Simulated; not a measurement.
# CdHgO2, PBE: a self-consistent calculation at fixed positions

Program: an electronic-structure code (development build), plane waves with its own PAW datasets. The cell is strained, with displaced atoms. It was generated, and needn't be a real material.

## Input

Lengths are in Å, energies in eV and positions fractional. Keys for the starting density, mixing and convergence are left out.

```yaml
crystal:
  lattice:
    - [2.961758, 1.720663, 0.003469]
    - [2.959041, -1.715993, 0.002291]
    - [0.123241, -0.001901, -5.845895]
  atoms:
    - { symbol: Cd, position: [0.047979, 0.982541, 0.987255] }
    - { symbol: Hg, position: [0.494514, 0.512501, 0.488056] }
    - { symbol: O, position: [0.328736, 0.352485, 0.173438] }
    - { symbol: O, position: [0.624728, 0.708189, 0.776611] }
kpoints:
  mp_grid: { grid: [6, 6, 3], shift: [0.5, 0.0, 0.5] }
magnetization:
  spin_polarized: false
scf:
  occupations: { method: fermi_dirac, width: 0.0474 }
  lower_state_search: "off"
hamiltonian:
  pseudopotentials: { kind: paw }
  xc: pbe
basis:
  ecutwfc: 420
```

## Result

- Free energy: -23200.2057 eV per cell, -5800.0514 eV per atom (its zero depends on the PAW datasets)
- Energy extrapolated to zero smearing: -23200.2057 eV per cell
- Valence electrons: 52
- k-points at the start of the run: 54
- Spin: not polarised

Electrons near each atom are the smooth valence density's integral over a sphere (radii in Å: Cd 1.40, Hg 1.40, O 0.95). The spheres may overlap, only waves up to 11 Å⁻¹ are summed, and the values aren't ionic charges.

| Atom | Electrons |
|---|---|
| Cd 1 | 18.84 |
| Hg 2 | 18.73 |
| O 3 | 5.61 |
| O 4 | 5.65 |

Long-wave Fourier components of the smooth valence density, as its integral over the cell times exp(-iG·r), in electrons:

| h k l | d, Å | Re | Im |
|---|---|---|---|
| 0 0 1 | 5.846 | 3.89 | 0.67 |
| 1 0 0 | 2.974 | -4.80 | -5.16 |
| 0 1 0 | 2.970 | -2.81 | 3.16 |
| 1 1 0 | 2.960 | 21.3 | -2.90 |
| 0 0 2 | 2.923 | 18.4 | 1.76 |
| 1 1 1 | 2.662 | 6.77 | -1.09 |
| 1 0 1 | 2.661 | 15.8 | -3.80 |
| 0 1 1 | 2.659 | 15.2 | 2.56 |
| 1 0 -1 | 2.641 | 27.1 | -5.06 |
| 0 1 -1 | 2.637 | 28.6 | -3.30 |
| 1 1 -1 | 2.619 | -6.88 | -0.39 |
| 1 1 2 | 2.101 | 24.1 | 2.16 |
| 1 0 2 | 2.095 | 1.40 | -2.96 |
| 0 1 2 | 2.095 | -0.18 | 1.84 |

This state isn't known to be the ground state.
